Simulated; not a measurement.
# Se8Cu4La4, r2SCAN: a self-consistent calculation at fixed positions

Program: an electronic-structure code (development build), plane waves with its own PAW datasets. The cell is a known structure type with other elements put in, then strained and with its atoms displaced. It was generated, and needn't be a real material.

## Input

Lengths are in Å, energies in eV and positions fractional. Keys for the starting density, mixing and convergence are left out.

```yaml
crystal:
  lattice:
    - [6.895782, -0.014852, -0.037378]
    - [-0.016485, 7.671415, -0.02326]
    - [-0.976978, -0.019999, 7.253601]
  atoms:
    - { symbol: Se, position: [0.100377, 0.379187, 0.291944] }
    - { symbol: Se, position: [0.907482, 0.892127, 0.206464] }
    - { symbol: Se, position: [0.899826, 0.618305, 0.711306] }
    - { symbol: Se, position: [0.097323, 0.11781, 0.767705] }
    - { symbol: Se, position: [0.577628, 0.275394, 0.990914] }
    - { symbol: Se, position: [0.43635, 0.762377, 0.5104] }
    - { symbol: Se, position: [0.419931, 0.71882, 0.003895] }
    - { symbol: Se, position: [0.575981, 0.2194, 0.493336] }
    - { symbol: Cu, position: [0.078236, 0.651393, 0.062235] }
    - { symbol: Cu, position: [0.928316, 0.147177, 0.462513] }
    - { symbol: Cu, position: [0.928235, 0.338355, 0.951798] }
    - { symbol: Cu, position: [0.073197, 0.84534, 0.539658] }
    - { symbol: La, position: [0.29565, 0.046719, 0.209246] }
    - { symbol: La, position: [0.691026, 0.535228, 0.304695] }
    - { symbol: La, position: [0.705668, 0.950033, 0.807135] }
    - { symbol: La, position: [0.314035, 0.474837, 0.702215] }
kpoints:
  mp_grid: { grid: [3, 3, 3], shift: [0.5, 0.5, 0.0] }
magnetization:
  spin_polarized: false
scf:
  occupations: { method: fermi_dirac, width: 0.0278 }
  lower_state_search: "off"
hamiltonian:
  pseudopotentials: { kind: paw }
  xc: r2scan
basis:
  ecutwfc: 500
```

## Result

- Free energy: -95432.7284 eV per cell, -5964.5455 eV per atom (its zero depends on the PAW datasets)
- Energy extrapolated to zero smearing: -95432.7284 eV per cell
- Valence electrons: 248
- k-points at the start of the run: 14
- Spin: not polarised

Electrons near each atom are the smooth valence density's integral over a sphere (radii in Å: Se 1.40, Cu 1.40, La 1.40). The spheres may overlap, only waves up to 11 Å⁻¹ are summed, and the values aren't ionic charges.

| Atom | Electrons |
|---|---|
| Se 1 | 15.14 |
| Se 2 | 15.17 |
| Se 3 | 15.11 |
| Se 4 | 15.15 |
| Se 5 | 15.18 |
| Se 6 | 15.22 |
| Se 7 | 15.21 |
| Se 8 | 15.20 |
| Cu 9 | 18.39 |
| Cu 10 | 18.51 |
| Cu 11 | 18.36 |
| Cu 12 | 18.41 |
| La 13 | 8.12 |
| La 14 | 8.13 |
| La 15 | 8.14 |
| La 16 | 8.16 |

Long-wave Fourier components of the smooth valence density, as the integral over the cell of the density times exp(-iG·r), in electrons:

| h k l | d, Å | Re | Im |
|---|---|---|---|
| 0 1 0 | 7.671 | 0.10 | -0.18 |
| 0 0 1 | 7.248 | -3.14 | 0.00 |
| 1 0 0 | 6.829 | 48.2 | -0.22 |
| 1 0 -1 | 5.355 | 1.50 | 1.97 |
| 0 1 -1 | 5.285 | -28.4 | -0.17 |
| 0 1 1 | 5.252 | -27.6 | 0.03 |
| 1 -1 0 | 5.114 | -17.3 | 3.56 |
| 1 1 0 | 5.088 | 26.5 | 0.44 |
| 1 0 1 | 4.658 | -3.85 | -1.29 |
| 1 1 -1 | 4.392 | -25.8 | 1.79 |
| 1 -1 -1 | 4.390 | -24.2 | -0.40 |
| 1 -1 1 | 3.995 | -18.6 | 2.12 |
| 1 1 1 | 3.969 | -9.05 | 2.17 |
| 0 2 0 | 3.836 | -45.1 | -5.59 |

This state isn't known to be the ground state.
